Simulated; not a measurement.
# AlTe, r2SCANh: a self-consistent calculation at fixed positions

Program: an electronic-structure code (development build), plane waves with its own PAW datasets. The cell is a known structure type with other elements put in, then strained and with its atoms displaced. It was generated, and needn't be a real material.

## Input

Lengths are in Å, energies in eV and positions fractional. Keys for the starting density, mixing and convergence are left out.

```yaml
crystal:
  lattice:
    - [-0.016141, 3.043781, 2.926612]
    - [3.090232, -0.036159, 2.94663]
    - [3.100788, 3.074355, -0.046714]
  atoms:
    - { symbol: Al, position: [0.973301, 0.001656, 0.115524] }
    - { symbol: Te, position: [0.478788, 0.436654, 0.560799] }
kpoints:
  mp_grid: { grid: [3, 3, 3], shift: [0, 0, 0] }
magnetization:
  spin_polarized: false
scf:
  occupations: { method: cold, width: 0.063 }
hamiltonian:
  pseudopotentials: { kind: paw }
  xc: r2scanh
basis:
  ecutwfc: 500
```

## Result

The hybrid ran on the mesh above. Its free energy and density were then corrected to a 5×5×5 mesh, by adding the change that an r2SCAN run showed between the two meshes.

- Free energy: -7535.4216 eV per cell, -3767.7108 eV per atom (its zero depends on the PAW datasets)
- Valence electrons: 19
- k-points at the start of the run: 14
- Spin: not polarised

Electrons near each atom are the smooth valence density's integral over a sphere (radii in Å: Al 1.40, Te 1.40). The spheres may overlap, only waves up to 11 Å⁻¹ are summed, and the values aren't ionic charges.

| Atom | Electrons |
|---|---|
| Al 1 | 1.75 |
| Te 2 | 14.12 |

Long-wave Fourier components of the smooth valence density, as its integral over the cell times exp(-iG·r), in electrons:

| h k l | d, Å | Re | Im |
|---|---|---|---|
| 0 0 1 | 3.551 | -9.35 | 3.47 |
| 0 1 0 | 3.534 | -9.06 | -4.15 |
| 1 0 0 | 3.502 | -9.78 | -1.28 |
| 1 1 1 | 3.477 | -9.80 | -1.97 |
| 0 1 1 | 3.103 | 10.0 | -0.15 |
| 1 0 1 | 3.077 | 9.70 | -2.61 |
| 1 1 0 | 2.959 | 8.38 | 4.77 |
| 1 -1 0 | 2.187 | 6.38 | -1.75 |
| 1 1 2 | 2.183 | 6.45 | -1.49 |
| 0 1 -1 | 2.157 | 4.62 | 4.57 |
| 1 0 -1 | 2.151 | 5.62 | 3.14 |
| 1 2 1 | 2.132 | 5.43 | 3.39 |
| 2 1 1 | 2.110 | 6.04 | 1.79 |
| 0 1 2 | 1.869 | -5.01 | 2.11 |

This state isn't known to be the ground state.
